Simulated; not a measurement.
# Zr2Pd, a composed functional: a self-consistent calculation at fixed positions

Program: an electronic-structure code (development build), plane waves with its own PAW datasets. The cell is a slab in vacuum. It was generated, and needn't be a real material.

## Input

Lengths are in Å, energies in eV and positions fractional. Keys for the starting density, mixing and convergence are left out.

```yaml
crystal:
  lattice:
    - [5.886801, 0.0, 0.0]
    - [1.017961, -3.181187, 0.0]
    - [0.0, 0.0, 10.879168]
  atoms:
    - { symbol: Zr, position: [0.409081, 0.228935, 0.150057] }
    - { symbol: Zr, position: [0.835441, 0.568587, 0.251513] }
    - { symbol: Pd, position: [0.015669, 0.985094, 0.054674] }
kpoints:
  mp_grid: { grid: [3, 6, 1], shift: [0.5, 0.0, 0.0] }
magnetization:
  spin_polarized: false
scf:
  occupations: { method: fermi_dirac }
  lower_state_search: "off"
hamiltonian:
  pseudopotentials: { kind: paw }
  xc: { exchange: { rpbe: 0.32, pbe: 0.68 }, correlation: vwn5 }
basis:
  ecutwfc: 420
```

## Result

- Free energy: -15488.2122 eV per cell, -5162.7374 eV per atom (its zero depends on the PAW datasets)
- Energy extrapolated to zero smearing: -15488.1241 eV per cell
- Valence electrons: 42
- k-points at the start of the run: 10
- Spin: not polarised

Electrons near each atom are the smooth valence density's integral over a sphere (radii in Å: Zr 1.40, Pd 1.40). The spheres may overlap, only waves up to 11 Å⁻¹ are summed, and the values aren't ionic charges.

| Atom | Electrons |
|---|---|
| Zr 1 | 9.86 |
| Zr 2 | 9.93 |
| Pd 3 | 17.16 |

Long-wave Fourier components of the smooth valence density, as the integral over the cell of the density times exp(-iG·r), in electrons:

| h k l | d, Å | Re | Im |
|---|---|---|---|
| 0 0 1 | 10.879 | 22.9 | -26.2 |
| 1 0 0 | 5.607 | 12.5 | 1.44 |
| 0 0 2 | 5.440 | -0.31 | -18.8 |
| 1 0 1 | 4.984 | 13.3 | -7.67 |
| 1 0 -1 | 4.984 | 6.69 | -0.64 |
| 1 0 2 | 3.904 | 4.07 | -9.16 |
| 1 0 -2 | 3.904 | 13.5 | -3.73 |
| 0 0 3 | 3.626 | -0.08 | -6.35 |
| 1 1 0 | 3.220 | 3.17 | 1.08 |
| 0 1 0 | 3.181 | 7.37 | -2.33 |
| 1 1 1 | 3.087 | 9.20 | 6.51 |
| 1 1 -1 | 3.087 | 8.68 | -1.47 |
| 0 1 1 | 3.053 | 9.61 | -1.60 |
| 0 1 -1 | 3.053 | 13.4 | -3.02 |

This state isn't known to be the ground state.
